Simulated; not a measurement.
# Cl8Sr4, r2SCAN: a self-consistent calculation at fixed positions

Program: an electronic-structure code (development build), plane waves with its own PAW datasets. The cell is a known structure type with other elements put in, then strained and with its atoms displaced. It was generated, and needn't be a real material.

## Input

Lengths are in Å, energies in eV and positions fractional. Keys for the starting density, mixing and convergence are left out.

```yaml
crystal:
  lattice:
    - [7.763633, -0.00968, -0.000354]
    - [-0.005823, 4.669276, -0.013389]
    - [-0.000424, -0.026663, 9.249108]
  atoms:
    - { symbol: Cl, position: [0.140407, 0.263157, 0.388926] }
    - { symbol: Cl, position: [0.378724, 0.704585, 0.940675] }
    - { symbol: Cl, position: [0.66036, 0.280788, 0.089902] }
    - { symbol: Cl, position: [0.817135, 0.739692, 0.591973] }
    - { symbol: Sr, position: [0.254821, 0.260743, 0.136236] }
    - { symbol: Sr, position: [0.265553, 0.760055, 0.616567] }
    - { symbol: Sr, position: [0.754638, 0.237857, 0.396495] }
    - { symbol: Sr, position: [0.761824, 0.741404, 0.873125] }
    - { symbol: Cl, position: [0.017068, 0.229256, 0.833379] }
    - { symbol: Cl, position: [0.451765, 0.751388, 0.355496] }
    - { symbol: Cl, position: [0.523266, 0.232928, 0.690548] }
    - { symbol: Cl, position: [0.960332, 0.78747, 0.166465] }
kpoints:
  mp_grid: { grid: [3, 4, 2], shift: [0.5, 0.5, 0.0] }
magnetization:
  spin_polarized: false
scf:
  occupations: { method: fermi_dirac }
  lower_state_search: "off"
hamiltonian:
  pseudopotentials: { kind: paw }
  xc: r2scan
basis:
  ecutwfc: 500
```

## Result

- Free energy: -22921.1511 eV per cell, -1910.0959 eV per atom (its zero depends on the PAW datasets)
- Energy extrapolated to zero smearing: -22921.1511 eV per cell
- Valence electrons: 96
- k-points at the start of the run: 12
- Spin: not polarised

Electrons near each atom are the smooth valence density's integral over a sphere (radii in Å: Cl 1.28, Sr 1.40). The spheres may overlap, only waves up to 11 Å⁻¹ are summed, and the values aren't ionic charges.

| Atom | Electrons |
|---|---|
| Cl 1 | 6.33 |
| Cl 2 | 6.26 |
| Cl 3 | 6.26 |
| Cl 4 | 6.30 |
| Sr 5 | 8.00 |
| Sr 6 | 7.90 |
| Sr 7 | 7.91 |
| Sr 8 | 7.97 |
| Cl 9 | 6.22 |
| Cl 10 | 6.24 |
| Cl 11 | 6.23 |
| Cl 12 | 6.22 |

Long-wave Fourier components of the smooth valence density, as its integral over the cell times exp(-iG·r), in electrons:

| h k l | d, Å | Re | Im |
|---|---|---|---|
| 0 0 1 | 9.249 | -0.20 | -0.66 |
| 1 0 0 | 7.764 | -1.47 | 1.88 |
| 1 0 -1 | 5.947 | 4.16 | 2.44 |
| 1 0 1 | 5.946 | -3.16 | -1.46 |
| 0 1 0 | 4.669 | -0.62 | -0.18 |
| 0 0 2 | 4.625 | 0.19 | 0.56 |
| 0 1 -1 | 4.178 | 8.21 | -0.91 |
| 0 1 1 | 4.159 | -12.2 | -0.57 |
| 1 -1 0 | 4.006 | 2.75 | 2.74 |
| 1 1 0 | 3.997 | 1.76 | -1.50 |
| 1 0 -2 | 3.973 | 3.92 | 0.12 |
| 1 0 2 | 3.973 | -9.03 | 3.04 |
| 2 0 0 | 3.882 | -12.0 | 4.72 |
| 1 -1 1 | 3.682 | 9.78 | -1.77 |

This state isn't known to be the ground state.
